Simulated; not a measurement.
# V2Rb2Br6, r2SCAN0: a self-consistent calculation at fixed positions

Program: an electronic-structure code (development build), plane waves with its own PAW datasets. The cell matches entry 1530069 of the Crystallography Open Database, at 1.017 times its volume per atom.

## Input

Lengths are in Å, energies in eV and positions fractional. Keys for the starting density, mixing and convergence are left out.

```yaml
crystal:
  lattice:
    - [7.450745, 0.0, 0.0]
    - [-3.725373, 6.452539, 0.0]
    - [0.0, 0.0, 6.316237]
  atoms:
    - { symbol: V, position: [0.0, 0.0, 0.0] }
    - { symbol: V, position: [0.0, 0.0, 0.5] }
    - { symbol: Rb, position: [0.3333, 0.6667, 0.75] }
    - { symbol: Rb, position: [0.6666, 0.3333, 0.25] }
    - { symbol: Br, position: [0.1666, 0.3332, 0.25] }
    - { symbol: Br, position: [0.8334, 0.1666, 0.75] }
    - { symbol: Br, position: [0.6668, 0.8334, 0.25] }
    - { symbol: Br, position: [0.8334, 0.6668, 0.75] }
    - { symbol: Br, position: [0.1666, 0.8334, 0.25] }
    - { symbol: Br, position: [0.3332, 0.1666, 0.75] }
kpoints:
  mp_grid: { grid: [2, 2, 2], shift: [0, 0, 0] }
magnetization:
  spin_polarized: false
scf:
  occupations: { method: fermi_dirac, width: 0.0665 }
hamiltonian:
  pseudopotentials: { kind: paw }
  xc: r2scan0
total_charge: -1
basis:
  ecutwfc: 500
```

## Result

The hybrid ran on the mesh above. Its free energy and density were then corrected to a 3×3×3 mesh, by adding the change that an r2SCAN run showed between the two meshes.

- Free energy: -29145.9811 eV per cell, -2914.5981 eV per atom (its zero depends on the PAW datasets)
- Valence electrons: 87
- k-points at the start of the run: 6
- Spin: not polarised

Electrons near each atom are the smooth valence density's integral over a sphere (radii in Å: V 1.40, Rb 1.40, Br 1.40). The spheres may overlap, only waves up to 11 Å⁻¹ are summed, and the values aren't ionic charges.

| Atom | Electrons |
|---|---|
| V 1 | 11.95 |
| V 2 | 11.95 |
| Rb 3 | 7.44 |
| Rb 4 | 7.44 |
| Br 5 | 6.20 |
| Br 6 | 6.20 |
| Br 7 | 6.20 |
| Br 8 | 6.20 |
| Br 9 | 6.20 |
| Br 10 | 6.20 |

Long-wave Fourier components of the smooth valence density, as its integral over the cell times exp(-iG·r), in electrons:

| h k l | d, Å | Re | Im |
|---|---|---|---|
| 0 1 0 | 6.452 | 21.8 | 0.00 |
| 1 -1 0 | 6.452 | 21.8 | 0.00 |
| 1 0 0 | 6.452 | 21.8 | 0.00 |
| 0 1 1 | 4.514 | -2.21 | 0.00 |
| 0 1 -1 | 4.514 | 2.21 | 0.00 |
| 1 0 1 | 4.514 | 2.01 | 0.00 |
| 1 0 -1 | 4.514 | -2.01 | 0.00 |
| 1 -1 1 | 4.514 | -2.01 | 0.00 |
| 1 -1 -1 | 4.514 | 2.01 | 0.00 |
| 1 1 0 | 3.725 | 21.4 | 0.00 |
| 1 -2 0 | 3.725 | 21.4 | 0.00 |
| 2 -1 0 | 3.725 | 21.3 | 0.01 |
| 0 2 0 | 3.226 | 3.26 | 0.00 |
| 2 -2 0 | 3.226 | 3.21 | 0.00 |

This state isn't known to be the ground state.
